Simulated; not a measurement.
# S2Ag2Cu2, a composed functional: a self-consistent calculation at fixed positions

Program: an electronic-structure code (development build), plane waves with its own PAW datasets. The cell is strained, with displaced atoms. It was generated, and needn't be a real material.

## Input

Lengths are in Å, energies in eV and positions fractional. Keys for the starting density, mixing and convergence are left out.

```yaml
crystal:
  lattice:
    - [2.004451, 3.32423, 0.045788]
    - [1.94813, -3.289896, 0.030718]
    - [-0.150564, -0.01808, -7.948145]
  atoms:
    - { symbol: S, position: [0.810711, 0.217638, 0.749603] }
    - { symbol: S, position: [0.125256, 0.769276, 0.228852] }
    - { symbol: Ag, position: [0.959358, 0.969118, 0.998344] }
    - { symbol: Ag, position: [0.981147, 0.005708, 0.505593] }
    - { symbol: Cu, position: [0.478023, 0.542865, 0.74893], spin: 1.0 }
    - { symbol: Cu, position: [0.54763, 0.460598, 0.250925], spin: 1.0 }
kpoints:
  mp_grid: { grid: [3, 3, 1], shift: [0, 0, 0] }
magnetization:
  spin_polarized: true
scf:
  occupations: { method: fermi_dirac, width: 0.0713 }
hamiltonian:
  pseudopotentials: { kind: paw }
  xc: { exchange: pbesol, correlation: pbesol, exx: { coeff: 0.325 } }
basis:
  ecutwfc: 420
```

## Result

The hybrid ran on the mesh above. Its free energy and density were then corrected to a 5×5×3 mesh, by adding the change that a PBEsol run showed between the two meshes.

- Free energy: -30089.2997 eV per cell, -5014.8833 eV per atom (its zero depends on the PAW datasets)
- Valence electrons: 88
- k-points at the start of the run: 5
- Spin: collinear, with every site's spin moment under 0.01 μB

Electrons near each atom are the smooth valence density's integral over a sphere (radii in Å: S 1.32, Ag 1.40, Cu 1.40). The spheres may overlap, only waves up to 11 Å⁻¹ are summed, and the values aren't ionic charges.

| Atom | Electrons |
|---|---|
| S 1 | 5.67 |
| S 2 | 5.84 |
| Ag 3 | 18.31 |
| Ag 4 | 18.12 |
| Cu 5 | 18.93 |
| Cu 6 | 18.97 |

Long-wave Fourier components of the smooth valence density, as the integral over the cell of the density times exp(-iG·r), in electrons:

| h k l | d, Å | Re | Im |
|---|---|---|---|
| 0 0 1 | 7.944 | 0.48 | 0.85 |
| 0 0 2 | 3.972 | -10.2 | -1.79 |
| 1 0 0 | 3.417 | 0.43 | 8.27 |
| 0 1 0 | 3.366 | -1.61 | 2.54 |
| 1 -1 0 | 3.307 | 49.3 | 0.29 |
| 1 0 -1 | 3.180 | -1.63 | 2.37 |
| 0 1 -1 | 3.134 | 2.08 | 2.46 |
| 1 0 1 | 3.100 | 1.98 | 0.59 |
| 0 1 1 | 3.066 | -2.25 | 4.18 |
| 1 -1 -1 | 3.057 | 16.9 | -2.43 |
| 1 -1 1 | 3.048 | -17.4 | -0.54 |
| 0 0 3 | 2.648 | -0.20 | 1.41 |
| 1 0 -2 | 2.636 | 47.4 | 2.47 |
| 0 1 -2 | 2.607 | 47.7 | 2.13 |

This state isn't known to be the ground state.
